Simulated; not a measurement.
# Os4Th2, a composed functional: a self-consistent calculation at fixed positions

Program: an electronic-structure code (development build), plane waves with its own PAW datasets. The cell is strained, with displaced atoms. It was generated, and needn't be a real material.

## Input

Lengths are in Å, energies in eV and positions fractional. Keys for the starting density, mixing and convergence are left out.

```yaml
crystal:
  lattice:
    - [-0.004333, 3.83383, 3.835827]
    - [3.840681, -0.012272, 3.843765]
    - [3.834293, 3.83538, -0.005883]
  atoms:
    - { symbol: Os, position: [0.634824, 0.606729, 0.625439] }
    - { symbol: Os, position: [0.145302, 0.625772, 0.595411] }
    - { symbol: Os, position: [0.659529, 0.610649, 0.108965] }
    - { symbol: Os, position: [0.608756, 0.13853, 0.627876] }
    - { symbol: Th, position: [0.984784, 0.000727, 0.021768] }
    - { symbol: Th, position: [0.257028, 0.286848, 0.250008] }
kpoints:
  mp_grid: { grid: [4, 4, 4], shift: [0.0, 0.5, 0.0] }
magnetization:
  spin_polarized: false
scf:
  occupations: { method: fermi_dirac }
  lower_state_search: "off"
hamiltonian:
  pseudopotentials: { kind: paw }
  xc:
    exchange: { pbe: { weight: 1.0, kappa: 0.98, mu: 0.2126 } }
    correlation: lyp
basis:
  ecutwfc: 420
```

## Result

- Free energy: -71874.2142 eV per cell, -11979.0357 eV per atom (its zero depends on the PAW datasets)
- Energy extrapolated to zero smearing: -71874.1241 eV per cell
- Valence electrons: 88
- k-points at the start of the run: 32
- Spin: not polarised

Electrons near each atom are the smooth valence density's integral over a sphere (radii in Å: Os 1.40, Th 1.40). The spheres may overlap, only waves up to 11 Å⁻¹ are summed, and the values aren't ionic charges.

| Atom | Electrons |
|---|---|
| Os 1 | 15.06 |
| Os 2 | 15.06 |
| Os 3 | 15.05 |
| Os 4 | 15.04 |
| Th 5 | 8.78 |
| Th 6 | 8.82 |

Long-wave Fourier components of the smooth valence density, as its integral over the cell times exp(-iG·r), in electrons:

| h k l | d, Å | Re | Im |
|---|---|---|---|
| 0 1 0 | 4.446 | -14.4 | 7.96 |
| 0 0 1 | 4.436 | -10.9 | 8.70 |
| 1 0 0 | 4.433 | -10.1 | 11.2 |
| 1 1 1 | 4.427 | -8.62 | -10.7 |
| 1 1 0 | 3.843 | 0.66 | 2.17 |
| 1 0 1 | 3.841 | 0.86 | -0.01 |
| 0 1 1 | 3.840 | 2.41 | 0.53 |
| 0 1 -1 | 2.721 | 5.71 | -0.24 |
| 1 -1 0 | 2.719 | 5.61 | -3.55 |
| 1 2 1 | 2.717 | 5.69 | -1.39 |
| 1 0 -1 | 2.715 | 6.65 | 6.24 |
| 1 1 2 | 2.712 | 5.56 | -0.64 |
| 2 1 1 | 2.712 | 5.52 | -1.26 |
| 1 -1 1 | 2.320 | 12.5 | -10.2 |

This state isn't known to be the ground state.
